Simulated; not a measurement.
# Sb2Au6S6, LDA: a self-consistent calculation at fixed positions

Program: an electronic-structure code (development build), plane waves with its own PAW datasets. The cell is a known structure type with other elements put in, then strained and with its atoms displaced. It was generated, and needn't be a real material.

## Input

Lengths are in Å, energies in eV and positions fractional. Keys for the starting density, mixing and convergence are left out.

```yaml
crystal:
  lattice:
    - [5.426241, 3.022454, 3.015324]
    - [-5.359929, 3.149262, 2.750235]
    - [0.142975, -6.115343, 2.820942]
  atoms:
    - { symbol: Sb, position: [0.044876, 0.016678, 0.999537] }
    - { symbol: Sb, position: [0.499171, 0.507052, 0.477254] }
    - { symbol: Au, position: [0.47467, 0.216311, 0.889019] }
    - { symbol: Au, position: [0.900791, 0.461419, 0.297264] }
    - { symbol: Au, position: [0.276184, 0.959697, 0.469183] }
    - { symbol: Au, position: [0.400047, 0.752656, 0.945498] }
    - { symbol: Au, position: [0.749056, 0.915316, 0.40302] }
    - { symbol: Au, position: [0.976914, 0.439474, 0.800697] }
    - { symbol: S, position: [0.580983, 0.275915, 0.316576] }
    - { symbol: S, position: [0.256206, 0.569829, 0.183917] }
    - { symbol: S, position: [0.151076, 0.254309, 0.543931] }
    - { symbol: S, position: [0.739647, 0.68342, 0.087304] }
    - { symbol: S, position: [0.741686, 0.064798, 0.742041] }
    - { symbol: S, position: [0.142466, 0.736496, 0.750098] }
kpoints:
  mp_grid: { grid: [3, 3, 3], shift: [0.0, 0.0, 0.5] }
magnetization:
  spin_polarized: false
scf:
  occupations: { method: gaussian, width: 0.0166 }
  lower_state_search: "off"
hamiltonian:
  pseudopotentials: { kind: paw }
  xc: lda
basis:
  ecutwfc: 420
```

## Result

- Free energy: -95071.6940 eV per cell, -6790.8353 eV per atom (its zero depends on the PAW datasets)
- Energy extrapolated to zero smearing: -95071.6940 eV per cell
- Valence electrons: 180
- k-points at the start of the run: 14
- Spin: not polarised

Electrons near each atom are the smooth valence density's integral over a sphere (radii in Å: Sb 1.40, Au 1.40, S 1.32). The spheres may overlap, only waves up to 11 Å⁻¹ are summed, and the values aren't ionic charges.

| Atom | Electrons |
|---|---|
| Sb 1 | 12.91 |
| Sb 2 | 13.63 |
| Au 3 | 17.71 |
| Au 4 | 17.82 |
| Au 5 | 17.81 |
| Au 6 | 18.32 |
| Au 7 | 18.03 |
| Au 8 | 18.01 |
| S 9 | 5.96 |
| S 10 | 5.29 |
| S 11 | 5.27 |
| S 12 | 5.36 |
| S 13 | 5.44 |
| S 14 | 6.22 |

Long-wave Fourier components of the smooth valence density, as its integral over the cell times exp(-iG·r), in electrons:

| h k l | d, Å | Re | Im |
|---|---|---|---|
| 1 0 0 | 6.434 | -2.47 | -4.30 |
| 0 0 1 | 6.230 | -1.96 | 1.28 |
| 0 1 0 | 6.226 | -0.72 | 1.81 |
| 1 -1 0 | 5.387 | -16.5 | -5.20 |
| 0 1 -1 | 5.386 | -13.3 | -2.50 |
| 1 0 -1 | 5.275 | -15.9 | -6.92 |
| 1 -1 1 | 4.184 | -10.5 | -9.86 |
| 1 1 -1 | 4.077 | 11.1 | 0.86 |
| 1 -1 -1 | 3.974 | -8.37 | 13.6 |
| 1 0 1 | 3.955 | 17.4 | -11.2 |
| 1 1 0 | 3.909 | -2.44 | -14.3 |
| 0 1 1 | 3.816 | 6.81 | 1.32 |
| 2 -1 0 | 3.307 | -27.9 | 12.3 |
| 2 0 -1 | 3.254 | 28.7 | -17.2 |

This state isn't known to be the ground state.
